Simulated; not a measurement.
# Re4N8, PBE: a self-consistent calculation at fixed positions

Program: an electronic-structure code (development build), plane waves with its own PAW datasets. The cell is a slab in vacuum. It was generated, and needn't be a real material.

## Input

Lengths are in Å, energies in eV and positions fractional. Keys for the starting density, mixing and convergence are left out.

```yaml
crystal:
  lattice:
    - [3.68445, 0.0, 0.0]
    - [-1.834535, -4.677742, 0.0]
    - [0.0, 0.0, 22.25346367]
  atoms:
    - { symbol: Re, position: [0.375452, 0.190402, 0.52765231], spin: 2.0 }
    - { symbol: Re, position: [0.616029, 0.296499, 0.38196301], spin: 2.0 }
    - { symbol: Re, position: [0.642641, 0.786973, 0.61803699], spin: 2.0 }
    - { symbol: Re, position: [0.347523, 0.686302, 0.47779302], spin: 2.0 }
    - { symbol: "N", position: [0.199143, 0.048759, 0.44027421] }
    - { symbol: "N", position: [0.827516, 0.480087, 0.58333327] }
    - { symbol: "N", position: [0.789747, 0.95804, 0.40801256] }
    - { symbol: "N", position: [0.193968, 0.512421, 0.56342122] }
    - { symbol: "N", position: [0.267803, 0.016229, 0.61798394] }
    - { symbol: "N", position: [0.766118, 0.503493, 0.47041625] }
    - { symbol: "N", position: [0.735918, 0.987081, 0.52949588] }
    - { symbol: "N", position: [0.293395, 0.518196, 0.38556726] }
kpoints:
  mp_grid: { grid: [5, 4, 1], shift: [0.0, 0.0, 0.0] }
magnetization:
  spin_polarized: true
scf:
  occupations: { method: fermi_dirac }
hamiltonian:
  pseudopotentials: { kind: paw }
  xc: pbe
efield:
  axis: 3
  dipole_correction: true
basis:
  ecutwfc: 420
```

## Result

- Free energy: -46533.4832 eV per cell, -3877.7903 eV per atom (its zero depends on the PAW datasets)
- Energy extrapolated to zero smearing: -46533.3808 eV per cell
- Valence electrons: 100
- k-points at the start of the run: 11
- Spin: collinear
- Total spin moment of the cell: about 1.1 μB

Electrons near each atom are the smooth valence density's integral over a sphere (radii in Å: Re 1.40, N 1.02). The spheres may overlap, only waves up to 11 Å⁻¹ are summed, and the values aren't ionic charges. The spin moments are the program's own, from other spheres that don't overlap.

| Atom | Electrons | Spin moment, μB |
|---|---|---|
| Re 1 | 14.19 | 0.01 |
| Re 2 | 13.80 | -0.06 |
| Re 3 | 13.64 | 0.64 |
| Re 4 | 14.15 | 0.01 |
| N 5 | 4.97 | 0.00 |
| N 6 | 5.18 | -0.01 |
| N 7 | 4.77 | 0.00 |
| N 8 | 5.32 | 0.00 |
| N 9 | 4.75 | -0.03 |
| N 10 | 4.99 | 0.00 |
| N 11 | 5.04 | -0.02 |
| N 12 | 4.82 | 0.01 |

Long-wave Fourier components of the smooth valence density, as the integral over the cell of the density times exp(-iG·r), in electrons:

| h k l | d, Å | Re | Im |
|---|---|---|---|
| 0 0 1 | 22.253 | -85.9 | 0.46 |
| 0 0 2 | 11.127 | 51.0 | -0.86 |
| 0 0 3 | 7.418 | -13.0 | 1.19 |
| 0 0 4 | 5.563 | -11.5 | -1.49 |
| 0 1 0 | 4.678 | -1.18 | 0.20 |
| 0 1 1 | 4.578 | -9.19 | 4.99 |
| 0 1 -1 | 4.578 | 11.5 | -5.29 |
| 0 0 5 | 4.451 | 16.0 | 1.76 |
| 0 1 2 | 4.312 | 12.3 | -6.62 |
| 0 1 -2 | 4.312 | -14.4 | 6.73 |
| 0 1 3 | 3.957 | -5.75 | 3.67 |
| 0 1 -3 | 3.957 | 7.21 | -3.74 |
| 0 0 6 | 3.709 | -5.36 | -1.88 |
| 0 1 4 | 3.580 | -6.84 | 1.56 |

This state isn't known to be the ground state.
